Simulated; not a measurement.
# Ag4Li8Al4, r2SCAN: a self-consistent calculation at fixed positions

Program: an electronic-structure code (development build), plane waves with its own PAW datasets. The cell is a slab in vacuum. It was generated, and needn't be a real material.

## Input

Lengths are in Å, energies in eV and positions fractional. Keys for the starting density, mixing and convergence are left out.

```yaml
crystal:
  lattice:
    - [4.216414, 0.0, 0.0]
    - [2.007967, 3.705429, 0.0]
    - [0.0, 0.0, 30.16260161]
  atoms:
    - { symbol: Ag, position: [0.979469, 0.97448, 0.34274196] }
    - { symbol: Ag, position: [0.304802, 0.314173, 0.45999992] }
    - { symbol: Ag, position: [0.613187, 0.609537, 0.57140444] }
    - { symbol: Ag, position: [0.980891, 0.848903, 0.68566421] }
    - { symbol: Li, position: [0.236139, 0.305418, 0.28180593] }
    - { symbol: Li, position: [0.606691, 0.695444, 0.40379269] }
    - { symbol: Li, position: [0.916917, 0.889042, 0.51864046] }
    - { symbol: Li, position: [0.350101, 0.262872, 0.63353188] }
    - { symbol: Al, position: [0.318445, 0.254351, 0.36892796] }
    - { symbol: Al, position: [0.654867, 0.615233, 0.48574513] }
    - { symbol: Al, position: [0.028901, 0.780887, 0.59790968] }
    - { symbol: Al, position: [0.293682, 0.238208, 0.71819407] }
    - { symbol: Li, position: [0.617882, 0.657042, 0.30652664] }
    - { symbol: Li, position: [0.922803, 0.010341, 0.42057158] }
    - { symbol: Li, position: [0.282782, 0.253506, 0.54589118] }
    - { symbol: Li, position: [0.641051, 0.612958, 0.65836727] }
kpoints:
  mp_grid: { grid: [5, 5, 1], shift: [0.0, 0.0, 0.0] }
magnetization:
  spin_polarized: false
scf:
  occupations: { method: fermi_dirac, width: 0.0725 }
  lower_state_search: "off"
hamiltonian:
  pseudopotentials: { kind: paw }
  xc: r2scan
efield:
  axis: 3
  dipole_correction: true
basis:
  ecutwfc: 500
```

## Result

- Free energy: -34216.4616 eV per cell, -2138.5288 eV per atom (its zero depends on the PAW datasets)
- Energy extrapolated to zero smearing: -34216.4203 eV per cell
- Valence electrons: 112
- k-points at the start of the run: 13
- Spin: not polarised

Electrons near each atom are the smooth valence density's integral over a sphere (radii in Å: Ag 1.40, Li 1.40, Al 1.40). The spheres may overlap, only waves up to 11 Å⁻¹ are summed, and the values aren't ionic charges.

| Atom | Electrons |
|---|---|
| Ag 1 | 18.32 |
| Ag 2 | 18.32 |
| Ag 3 | 18.47 |
| Ag 4 | 18.29 |
| Li 5 | 2.56 |
| Li 6 | 3.05 |
| Li 7 | 3.15 |
| Li 8 | 3.08 |
| Al 9 | 2.26 |
| Al 10 | 2.28 |
| Al 11 | 2.46 |
| Al 12 | 1.86 |
| Li 13 | 2.76 |
| Li 14 | 3.11 |
| Li 15 | 3.16 |
| Li 16 | 3.16 |

Long-wave Fourier components of the smooth valence density, as the integral over the cell of the density times exp(-iG·r), in electrons:

| h k l | d, Å | Re | Im |
|---|---|---|---|
| 0 0 1 | 30.163 | -77.3 | 4.35 |
| 0 0 2 | 15.081 | 10.2 | -1.96 |
| 0 0 3 | 10.054 | 24.5 | -2.97 |
| 0 0 4 | 7.541 | -9.71 | 1.68 |
| 0 0 5 | 6.032 | -16.1 | 4.99 |
| 0 0 6 | 5.027 | 14.3 | -6.02 |
| 0 0 7 | 4.309 | 12.5 | -5.70 |
| 0 0 8 | 3.770 | -34.3 | 23.0 |
| 1 0 0 | 3.707 | 10.3 | -1.08 |
| 0 1 0 | 3.705 | 4.71 | 10.0 |
| 1 0 1 | 3.679 | -4.66 | 0.00 |
| 1 0 -1 | 3.679 | 7.70 | 4.54 |
| 0 1 1 | 3.678 | -11.2 | -9.93 |
| 0 1 -1 | 3.678 | 18.5 | 5.31 |

This state isn't known to be the ground state.
